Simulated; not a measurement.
# Ho6S8, PBE: a self-consistent calculation at fixed positions

Program: an electronic-structure code (development build), plane waves with its own PAW datasets. The cell is a known structure type with other elements put in, at an estimated volume. It was generated, and needn't be a real material.

## Input

Lengths are in Å, energies in eV and positions fractional. Keys for the starting density, mixing and convergence are left out.

```yaml
crystal:
  lattice:
    - [-4.256641, 4.256641, 4.256641]
    - [4.256641, -4.256641, 4.256641]
    - [4.256641, 4.256641, -4.256641]
  atoms:
    - { symbol: Ho, position: [0.25, 0.625, 0.375] }
    - { symbol: Ho, position: [0.375, 0.25, 0.625] }
    - { symbol: Ho, position: [0.75, 0.875, 0.125] }
    - { symbol: Ho, position: [0.125, 0.75, 0.875] }
    - { symbol: Ho, position: [0.625, 0.375, 0.25] }
    - { symbol: Ho, position: [0.875, 0.125, 0.75] }
    - { symbol: S, position: [0.15, 0.15, 0.15] }
    - { symbol: S, position: [0.85, 0.5, 0.0] }
    - { symbol: S, position: [0.5, 0.0, 0.35] }
    - { symbol: S, position: [0.0, 0.85, 0.5] }
    - { symbol: S, position: [0.35, 0.5, 0.0] }
    - { symbol: S, position: [0.65, 0.65, 0.65] }
    - { symbol: S, position: [0.0, 0.35, 0.5] }
    - { symbol: S, position: [0.5, 0.0, 0.85] }
kpoints:
  mp_grid: { grid: [3, 3, 3], shift: [0.5, 0.5, 0.5] }
magnetization:
  spin_polarized: false
scf:
  occupations: { method: fermi_dirac }
  lower_state_search: "off"
hamiltonian:
  pseudopotentials: { kind: paw }
  xc: pbe
basis:
  ecutwfc: 420
```

## Result

- Free energy: -75146.2732 eV per cell, -5367.5909 eV per atom (its zero depends on the PAW datasets)
- Energy extrapolated to zero smearing: -75144.2034 eV per cell
- Valence electrons: 174
- k-points at the start of the run: 4
- Spin: not polarised

Electrons near each atom are the smooth valence density's integral over a sphere (radii in Å: Ho 1.40, S 1.32). The spheres may overlap, only waves up to 11 Å⁻¹ are summed, and the values aren't ionic charges.

| Atom | Electrons |
|---|---|
| Ho 1 | 18.82 |
| Ho 2 | 18.82 |
| Ho 3 | 18.82 |
| Ho 4 | 18.82 |
| Ho 5 | 18.82 |
| Ho 6 | 18.82 |
| S 7 | 5.34 |
| S 8 | 5.34 |
| S 9 | 5.34 |
| S 10 | 5.34 |
| S 11 | 5.34 |
| S 12 | 5.34 |
| S 13 | 5.34 |
| S 14 | 5.34 |

Long-wave Fourier components of the smooth valence density, as its integral over the cell times exp(-iG·r), in electrons:

| h k l | d, Å | Re | Im |
|---|---|---|---|
| 0 1 1 | 3.475 | 21.0 | 35.5 |
| 0 1 -2 | 3.475 | 21.0 | 35.5 |
| 0 2 -1 | 3.475 | -21.0 | 35.5 |
| 1 0 1 | 3.475 | 21.0 | 35.5 |
| 1 1 0 | 3.475 | 21.0 | 35.5 |
| 1 1 -2 | 3.475 | -21.0 | -35.5 |
| 1 0 -2 | 3.475 | -21.0 | -35.5 |
| 1 -2 0 | 3.475 | 21.0 | 35.5 |
| 1 -2 1 | 3.475 | -21.0 | -35.5 |
| 2 0 -1 | 3.475 | 21.0 | -35.5 |
| 2 -1 0 | 3.475 | -21.0 | 35.5 |
| 2 -1 -1 | 3.475 | -21.0 | 35.5 |
| 0 0 2 | 3.010 | -19.7 | 0.00 |
| 0 2 0 | 3.010 | -19.7 | 0.00 |

This state isn't known to be the ground state.
